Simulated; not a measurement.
# In4O8Cd2, PBE: a self-consistent calculation at fixed positions

Program: an electronic-structure code (development build), plane waves with its own PAW datasets. The cell matches entry 8104161 of the Crystallography Open Database, at 0.984 times its volume per atom.

## Input

Lengths are in Å, energies in eV and positions fractional. Keys for the starting density, mixing and convergence are left out.

```yaml
crystal:
  lattice:
    - [0.0, 4.557654, 4.557654]
    - [4.557654, 0.0, 4.557654]
    - [4.557654, 4.557654, 0.0]
  atoms:
    - { symbol: In, position: [0.625, 0.625, 0.625] }
    - { symbol: In, position: [0.125, 0.625, 0.625] }
    - { symbol: In, position: [0.625, 0.625, 0.125] }
    - { symbol: In, position: [0.625, 0.125, 0.625] }
    - { symbol: O, position: [0.865, 0.865, 0.865] }
    - { symbol: O, position: [0.845, 0.385, 0.385] }
    - { symbol: O, position: [0.865, 0.865, 0.405] }
    - { symbol: O, position: [0.385, 0.845, 0.385] }
    - { symbol: O, position: [0.405, 0.865, 0.865] }
    - { symbol: O, position: [0.385, 0.385, 0.385] }
    - { symbol: O, position: [0.865, 0.405, 0.865] }
    - { symbol: O, position: [0.385, 0.385, 0.845] }
    - { symbol: Cd, position: [0.0, 0.0, 0.0] }
    - { symbol: Cd, position: [0.25, 0.25, 0.25] }
kpoints:
  mp_grid: { grid: [4, 4, 4], shift: [0.0, 0.0, 0.0] }
magnetization:
  spin_polarized: false
scf:
  occupations: { method: fermi_dirac }
  lower_state_search: "off"
hamiltonian:
  pseudopotentials: { kind: paw }
  xc: pbe
basis:
  ecutwfc: 420
```

## Result

- Free energy: -43439.6327 eV per cell, -3102.8309 eV per atom (its zero depends on the PAW datasets)
- Energy extrapolated to zero smearing: -43439.6321 eV per cell
- Valence electrons: 140
- k-points at the start of the run: 8
- Spin: not polarised

Electrons near each atom are the smooth valence density's integral over a sphere (radii in Å: In 1.40, O 0.95, Cd 1.40). The spheres may overlap, only waves up to 11 Å⁻¹ are summed, and the values aren't ionic charges.

| Atom | Electrons |
|---|---|
| In 1 | 11.66 |
| In 2 | 11.66 |
| In 3 | 11.66 |
| In 4 | 11.66 |
| O 5 | 5.68 |
| O 6 | 5.68 |
| O 7 | 5.68 |
| O 8 | 5.68 |
| O 9 | 5.68 |
| O 10 | 5.68 |
| O 11 | 5.68 |
| O 12 | 5.68 |
| Cd 13 | 18.91 |
| Cd 14 | 18.91 |

Long-wave Fourier components of the smooth valence density, as its integral over the cell times exp(-iG·r), in electrons:

| h k l | d, Å | Re | Im |
|---|---|---|---|
| 0 0 1 | 5.263 | -0.54 | 0.54 |
| 0 1 0 | 5.263 | -0.54 | 0.54 |
| 1 0 0 | 5.263 | -0.54 | 0.54 |
| 1 1 1 | 5.263 | -0.54 | -0.54 |
| 1 2 1 | 3.223 | 28.7 | 0.00 |
| 2 1 1 | 3.223 | 28.7 | 0.00 |
| 0 1 -1 | 3.223 | 28.7 | 0.00 |
| 1 0 -1 | 3.223 | 28.7 | 0.00 |
| 1 1 2 | 3.223 | 28.7 | 0.00 |
| 1 -1 0 | 3.223 | 28.7 | 0.00 |
| 0 1 2 | 2.748 | 21.8 | 21.8 |
| 0 2 1 | 2.748 | 21.8 | 21.8 |
| 1 0 2 | 2.748 | 21.8 | 21.8 |
| 1 1 -1 | 2.748 | 21.8 | -21.8 |

This state isn't known to be the ground state.
